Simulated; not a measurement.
# Mn4As4, PBE: a self-consistent calculation at fixed positions

Program: an electronic-structure code (development build), plane waves with its own PAW datasets. The cell is disordered. It was generated, and needn't be a real material.

## Input

Lengths are in Å, energies in eV and positions fractional. Keys for the starting density, mixing and convergence are left out.

```yaml
crystal:
  lattice:
    - [4.713427, 0.313669, 0.612352]
    - [0.210941, 4.819799, 0.032375]
    - [-0.294712, 0.262712, 5.390614]
  atoms:
    - { symbol: Mn, position: [0.42297, 0.212055, 0.770641] }
    - { symbol: Mn, position: [0.319367, 0.713565, 0.937118] }
    - { symbol: Mn, position: [0.153168, 0.681149, 0.410275] }
    - { symbol: Mn, position: [0.369529, 0.160629, 0.2939] }
    - { symbol: As, position: [0.913547, 0.16742, 0.561906] }
    - { symbol: As, position: [0.876917, 0.482982, 0.898227] }
    - { symbol: As, position: [0.793608, 0.951346, 0.034618] }
    - { symbol: As, position: [0.645575, 0.650898, 0.535371] }
kpoints:
  mp_grid: { grid: [4, 4, 4], shift: [0.5, 0.0, 0.0] }
magnetization:
  spin_polarized: false
scf:
  occupations: { method: fermi_dirac }
  lower_state_search: "off"
hamiltonian:
  pseudopotentials: { kind: paw }
  xc: pbe
basis:
  ecutwfc: 420
```

## Result

- Free energy: -35014.0967 eV per cell, -4376.7621 eV per atom (its zero depends on the PAW datasets)
- Energy extrapolated to zero smearing: -35013.8523 eV per cell
- Valence electrons: 120
- k-points at the start of the run: 32
- Spin: not polarised

Electrons near each atom are the smooth valence density's integral over a sphere (radii in Å: Mn 1.40, As 1.40). The spheres may overlap, only waves up to 11 Å⁻¹ are summed, and the values aren't ionic charges.

| Atom | Electrons |
|---|---|
| Mn 1 | 14.58 |
| Mn 2 | 14.51 |
| Mn 3 | 14.51 |
| Mn 4 | 14.36 |
| As 5 | 14.29 |
| As 6 | 14.40 |
| As 7 | 14.24 |
| As 8 | 14.33 |

Long-wave Fourier components of the smooth valence density, as its integral over the cell times exp(-iG·r), in electrons:

| h k l | d, Å | Re | Im |
|---|---|---|---|
| 0 0 1 | 5.383 | -2.43 | 11.1 |
| 0 1 0 | 4.790 | -0.01 | 2.57 |
| 1 0 0 | 4.722 | -2.75 | -0.32 |
| 1 0 1 | 3.684 | -12.5 | 1.01 |
| 0 1 1 | 3.661 | 9.21 | -4.72 |
| 1 1 0 | 3.557 | -2.71 | 4.78 |
| 0 1 -1 | 3.502 | -3.02 | 14.7 |
| 1 0 -1 | 3.429 | 7.97 | 4.36 |
| 1 -1 0 | 3.197 | -6.12 | -3.09 |
| 1 1 1 | 3.095 | 6.72 | 11.7 |
| 1 1 -1 | 2.855 | -13.8 | 5.14 |
| 1 -1 1 | 2.772 | -10.7 | 1.03 |
| 1 -1 -1 | 2.726 | -7.87 | 3.81 |
| 0 0 2 | 2.692 | 19.4 | 17.7 |

This state isn't known to be the ground state.
